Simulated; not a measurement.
# Sr2Ag2P2, r2SCAN: a self-consistent calculation at fixed positions

Program: an electronic-structure code (development build), plane waves with its own PAW datasets. The cell is a known structure type with other elements put in, at an estimated volume. It was generated, and needn't be a real material.

## Input

Lengths are in Å, energies in eV and positions fractional. Keys for the starting density, mixing and convergence are left out.

```yaml
crystal:
  lattice:
    - [4.455397, 0.0, 0.0]
    - [-2.227698, 3.858488, 0.0]
    - [0.0, 0.0, 8.156259]
  atoms:
    - { symbol: Sr, position: [0.0, 0.0, 0.0] }
    - { symbol: Sr, position: [0.0, 0.0, 0.5] }
    - { symbol: Ag, position: [0.3333, 0.6667, 0.75] }
    - { symbol: Ag, position: [0.6666, 0.3333, 0.25] }
    - { symbol: P, position: [0.3333, 0.6667, 0.25] }
    - { symbol: P, position: [0.6666, 0.3333, 0.75] }
kpoints:
  mp_grid: { grid: [5, 5, 3], shift: [0.0, 0.0, 0.0] }
magnetization:
  spin_polarized: false
scf:
  occupations: { method: fermi_dirac }
  lower_state_search: "off"
hamiltonian:
  pseudopotentials: { kind: paw }
  xc: r2scan
basis:
  ecutwfc: 500
```

## Result

- Free energy: -23841.7475 eV per cell, -3973.6246 eV per atom (its zero depends on the PAW datasets)
- Energy extrapolated to zero smearing: -23841.7457 eV per cell
- Valence electrons: 68
- k-points at the start of the run: 18
- Spin: not polarised

Electrons near each atom are the smooth valence density's integral over a sphere (radii in Å: Sr 1.40, Ag 1.40, P 1.39). The spheres may overlap, only waves up to 11 Å⁻¹ are summed, and the values aren't ionic charges.

| Atom | Electrons |
|---|---|
| Sr 1 | 8.02 |
| Sr 2 | 8.02 |
| Ag 3 | 18.19 |
| Ag 4 | 18.19 |
| P 5 | 4.52 |
| P 6 | 4.52 |

Long-wave Fourier components of the smooth valence density, as its integral over the cell times exp(-iG·r), in electrons:

| h k l | d, Å | Re | Im |
|---|---|---|---|
| 0 0 2 | 4.078 | -23.7 | 0.00 |
| 0 1 0 | 3.858 | -5.66 | 0.00 |
| 1 0 0 | 3.858 | -5.67 | -0.01 |
| 1 -1 0 | 3.858 | -5.67 | -0.01 |
| 0 1 1 | 3.488 | -19.9 | 0.00 |
| 0 1 -1 | 3.488 | 19.9 | 0.00 |
| 1 0 1 | 3.488 | 19.9 | 0.01 |
| 1 0 -1 | 3.488 | -19.9 | -0.01 |
| 1 -1 1 | 3.488 | -19.9 | -0.01 |
| 1 -1 -1 | 3.488 | 19.9 | 0.01 |
| 0 1 2 | 2.803 | 22.0 | 0.00 |
| 0 1 -2 | 2.803 | 22.0 | 0.00 |
| 1 0 2 | 2.803 | 22.0 | 0.00 |
| 1 0 -2 | 2.803 | 22.0 | 0.00 |

This state isn't known to be the ground state.
